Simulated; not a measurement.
# Ce4H4Ge4Co4, PBE: a self-consistent calculation at fixed positions

Program: an electronic-structure code (development build), plane waves with its own PAW datasets. The cell is strained, with displaced atoms. It was generated, and needn't be a real material.

## Input

Lengths are in Å, energies in eV and positions fractional. Keys for the starting density, mixing and convergence are left out.

```yaml
crystal:
  lattice:
    - [7.987789, 0.074811, -0.124581]
    - [0.037406, 3.990311, -0.194689]
    - [3.874632, -0.335346, 7.873307]
  atoms:
    - { symbol: Ce, position: [0.291282, 0.240227, 0.674207] }
    - { symbol: Ce, position: [0.800081, 0.244993, 0.66307] }
    - { symbol: Ce, position: [0.219135, 0.722063, 0.327328] }
    - { symbol: Ce, position: [0.722136, 0.76382, 0.32889] }
    - { symbol: H, position: [0.376128, 0.746693, 0.489609] }
    - { symbol: H, position: [0.880322, 0.746054, 0.489539] }
    - { symbol: H, position: [0.119572, 0.252929, 0.502253] }
    - { symbol: H, position: [0.616562, 0.244759, 0.508996] }
    - { symbol: Ge, position: [0.033706, 0.243924, 0.172189] }
    - { symbol: Ge, position: [0.535368, 0.262141, 0.169506] }
    - { symbol: Ge, position: [0.458348, 0.758409, 0.843777] }
    - { symbol: Ge, position: [0.969336, 0.718607, 0.827252] }
    - { symbol: Co, position: [0.381631, 0.241274, 0.996249] }
    - { symbol: Co, position: [0.881177, 0.242801, 0.009988] }
    - { symbol: Co, position: [0.112933, 0.7469, 0.009265] }
    - { symbol: Co, position: [0.628885, 0.7372, 0.982468] }
kpoints:
  mp_grid: { grid: [3, 5, 3], shift: [0.0, 0.0, 0.5] }
magnetization:
  spin_polarized: false
scf:
  occupations: { method: fermi_dirac }
  lower_state_search: "off"
hamiltonian:
  pseudopotentials: { kind: paw }
  xc: pbe
basis:
  ecutwfc: 420
```

## Result

- Free energy: -64058.8162 eV per cell, -4003.6760 eV per atom (its zero depends on the PAW datasets)
- Energy extrapolated to zero smearing: -64058.3837 eV per cell
- Valence electrons: 176
- k-points at the start of the run: 23
- Spin: not polarised

Electrons near each atom are the smooth valence density's integral over a sphere (radii in Å: Ce 1.40, H 0.66, Ge 1.40, Co 1.39). The spheres may overlap, only waves up to 11 Å⁻¹ are summed, and the values aren't ionic charges.

| Atom | Electrons |
|---|---|
| Ce 1 | 9.30 |
| Ce 2 | 9.31 |
| Ce 3 | 9.33 |
| Ce 4 | 9.33 |
| H 5 | 0.66 |
| H 6 | 0.67 |
| H 7 | 0.66 |
| H 8 | 0.67 |
| Ge 9 | 13.34 |
| Ge 10 | 13.16 |
| Ge 11 | 13.43 |
| Ge 12 | 13.20 |
| Co 13 | 16.88 |
| Co 14 | 16.79 |
| Co 15 | 16.82 |
| Co 16 | 16.82 |

Long-wave Fourier components of the smooth valence density, as its integral over the cell times exp(-iG·r), in electrons:

| h k l | d, Å | Re | Im |
|---|---|---|---|
| 0 0 1 | 7.905 | 67.2 | -0.62 |
| 1 0 0 | 7.213 | 2.03 | 0.31 |
| 1 0 1 | 7.044 | -0.43 | -2.11 |
| 1 0 -1 | 4.459 | -0.50 | 2.03 |
| 1 0 2 | 4.340 | -1.71 | -4.75 |
| 2 0 1 | 3.992 | 9.10 | -0.18 |
| 0 1 0 | 3.976 | -2.06 | -0.31 |
| 0 0 2 | 3.953 | 22.3 | 0.99 |
| 0 1 -1 | 3.696 | 16.0 | 1.00 |
| 2 0 0 | 3.606 | 21.2 | 2.67 |
| 1 1 0 | 3.571 | -1.55 | 0.60 |
| 2 0 2 | 3.522 | -9.16 | -0.73 |
| 1 -1 1 | 3.505 | 1.84 | -3.10 |
| 0 1 1 | 3.424 | -18.3 | 0.55 |

This state isn't known to be the ground state.
